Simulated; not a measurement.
# B8Os6Sc2, PBE: a self-consistent calculation at fixed positions

Program: an electronic-structure code (development build), plane waves with its own PAW datasets. The cell is strained, with displaced atoms. It was generated, and needn't be a real material.

## Input

Lengths are in Å, energies in eV and positions fractional. Keys for the starting density, mixing and convergence are left out.

```yaml
crystal:
  lattice:
    - [2.916289, -0.024337, -0.001292]
    - [1.5068, -5.926778, 0.02699]
    - [0.004299, 0.046005, -9.726621]
  atoms:
    - { symbol: B, position: [0.637321, 0.713083, 0.74862] }
    - { symbol: B, position: [0.361152, 0.293419, 0.247277] }
    - { symbol: Os, position: [0.206074, 0.593423, 0.391329] }
    - { symbol: Os, position: [0.803621, 0.404227, 0.895112] }
    - { symbol: Os, position: [0.802927, 0.407487, 0.605586] }
    - { symbol: Os, position: [0.210092, 0.597623, 0.105324] }
    - { symbol: B, position: [0.390406, 0.256025, 0.74947] }
    - { symbol: B, position: [0.64129, 0.73218, 0.251678] }
    - { symbol: Sc, position: [0.492831, 0.997794, 0.994672] }
    - { symbol: Sc, position: [0.506611, 0.99708, 0.497484] }
    - { symbol: B, position: [0.145759, 0.691988, 0.888393] }
    - { symbol: B, position: [0.834168, 0.311865, 0.389851] }
    - { symbol: B, position: [0.831, 0.309516, 0.108857] }
    - { symbol: B, position: [0.152488, 0.70257, 0.605695] }
    - { symbol: Os, position: [0.011459, 0.974064, 0.74862] }
    - { symbol: Os, position: [0.992048, 0.026241, 0.245979] }
kpoints:
  mp_grid: { grid: [6, 3, 2], shift: [0.0, 0.0, 0.5] }
magnetization:
  spin_polarized: false
scf:
  occupations: { method: fermi_dirac }
  lower_state_search: "off"
hamiltonian:
  pseudopotentials: { kind: paw }
  xc: pbe
basis:
  ecutwfc: 420
```

## Result

- Free energy: -73832.7969 eV per cell, -4614.5498 eV per atom (its zero depends on the PAW datasets)
- Energy extrapolated to zero smearing: -73832.7377 eV per cell
- Valence electrons: 142
- k-points at the start of the run: 18
- Spin: not polarised

Electrons near each atom are the smooth valence density's integral over a sphere (radii in Å: B 1.15, Os 1.40, Sc 1.40). The spheres may overlap, only waves up to 11 Å⁻¹ are summed, and the values aren't ionic charges.

| Atom | Electrons |
|---|---|
| B 1 | 3.33 |
| B 2 | 3.33 |
| Os 3 | 15.42 |
| Os 4 | 15.34 |
| Os 5 | 15.30 |
| Os 6 | 15.38 |
| B 7 | 3.31 |
| B 8 | 3.36 |
| Sc 9 | 9.89 |
| Sc 10 | 9.87 |
| B 11 | 3.25 |
| B 12 | 3.26 |
| B 13 | 3.28 |
| B 14 | 3.26 |
| Os 15 | 15.58 |
| Os 16 | 15.46 |

Long-wave Fourier components of the smooth valence density, as its integral over the cell times exp(-iG·r), in electrons:

| h k l | d, Å | Re | Im |
|---|---|---|---|
| 0 0 1 | 9.726 | 0.42 | -0.10 |
| 0 1 0 | 5.914 | -4.63 | 0.56 |
| 0 1 -1 | 5.074 | -8.22 | -0.83 |
| 0 1 1 | 5.032 | 8.68 | 0.49 |
| 0 0 2 | 4.863 | -3.28 | 0.03 |
| 0 1 -2 | 3.774 | -14.7 | 0.30 |
| 0 1 2 | 3.739 | -14.2 | -0.15 |
| 0 0 3 | 3.242 | 0.08 | 0.63 |
| 0 2 0 | 2.957 | 33.6 | 0.37 |
| 0 1 -3 | 2.854 | -17.1 | 0.33 |
| 1 1 0 | 2.842 | 15.1 | -0.59 |
| 0 2 -1 | 2.837 | 22.0 | -0.41 |
| 0 1 3 | 2.832 | 15.0 | 0.29 |
| 0 2 1 | 2.822 | -22.5 | -0.27 |

This state isn't known to be the ground state.
